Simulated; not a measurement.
# V6, a composed functional: a self-consistent calculation at fixed positions

Program: an electronic-structure code (development build), plane waves with its own PAW datasets. The cell is a known structure type with other elements put in, then strained and with its atoms displaced. It was generated, and needn't be a real material.

## Input

Lengths are in Å, energies in eV and positions fractional. Keys for the starting density, mixing and convergence are left out.

```yaml
crystal:
  lattice:
    - [0.000835, 3.564213, 3.559433]
    - [3.548935, 0.001865, 3.558404]
    - [3.552475, 3.566723, -0.001675]
  atoms:
    - { symbol: V, position: [0.009366, 0.975778, 0.023847] }
    - { symbol: V, position: [0.241161, 0.256432, 0.276909] }
    - { symbol: V, position: [0.644138, 0.655018, 0.579043] }
    - { symbol: V, position: [0.097551, 0.667302, 0.623655] }
    - { symbol: V, position: [0.614119, 0.646755, 0.140106] }
    - { symbol: V, position: [0.635818, 0.138625, 0.606611] }
kpoints:
  mp_grid: { grid: [5, 5, 5], shift: [0.5, 0.5, 0.0] }
magnetization:
  spin_polarized: false
scf:
  occupations: { method: fermi_dirac }
  lower_state_search: "off"
hamiltonian:
  pseudopotentials: { kind: paw }
  xc: { exchange: r2scan, correlation: pbe }
basis:
  ecutwfc: 500
```

## Result

- Free energy: -17498.6486 eV per cell, -2916.4414 eV per atom (its zero depends on the PAW datasets)
- Energy extrapolated to zero smearing: -17498.5280 eV per cell
- Valence electrons: 78
- k-points at the start of the run: 63
- Spin: not polarised

Electrons near each atom are the smooth valence density's integral over a sphere (radii in Å: V 1.40). The spheres may overlap, only waves up to 11 Å⁻¹ are summed, and the values aren't ionic charges.

| Atom | Electrons |
|---|---|
| V 1 | 11.94 |
| V 2 | 11.92 |
| V 3 | 12.57 |
| V 4 | 12.53 |
| V 5 | 12.53 |
| V 6 | 12.51 |

Long-wave Fourier components of the smooth valence density, as its integral over the cell times exp(-iG·r), in electrons:

| h k l | d, Å | Re | Im |
|---|---|---|---|
| 0 0 1 | 4.112 | -9.33 | -1.11 |
| 1 1 1 | 4.109 | -4.44 | -2.87 |
| 1 0 0 | 4.108 | -1.58 | 5.74 |
| 0 1 0 | 4.106 | -0.70 | 8.92 |
| 1 0 1 | 3.564 | 0.44 | -0.89 |
| 1 1 0 | 3.560 | -1.22 | 1.05 |
| 0 1 1 | 3.550 | 0.63 | 2.07 |
| 0 1 -1 | 2.519 | 12.9 | -0.52 |
| 2 1 1 | 2.519 | 14.2 | -2.61 |
| 1 1 2 | 2.517 | 14.2 | -3.75 |
| 1 0 -1 | 2.515 | 13.5 | -4.30 |
| 1 -1 0 | 2.514 | 14.6 | -2.01 |
| 1 2 1 | 2.513 | 13.5 | -2.93 |
| 1 0 2 | 2.149 | 14.3 | 13.1 |

This state isn't known to be the ground state.
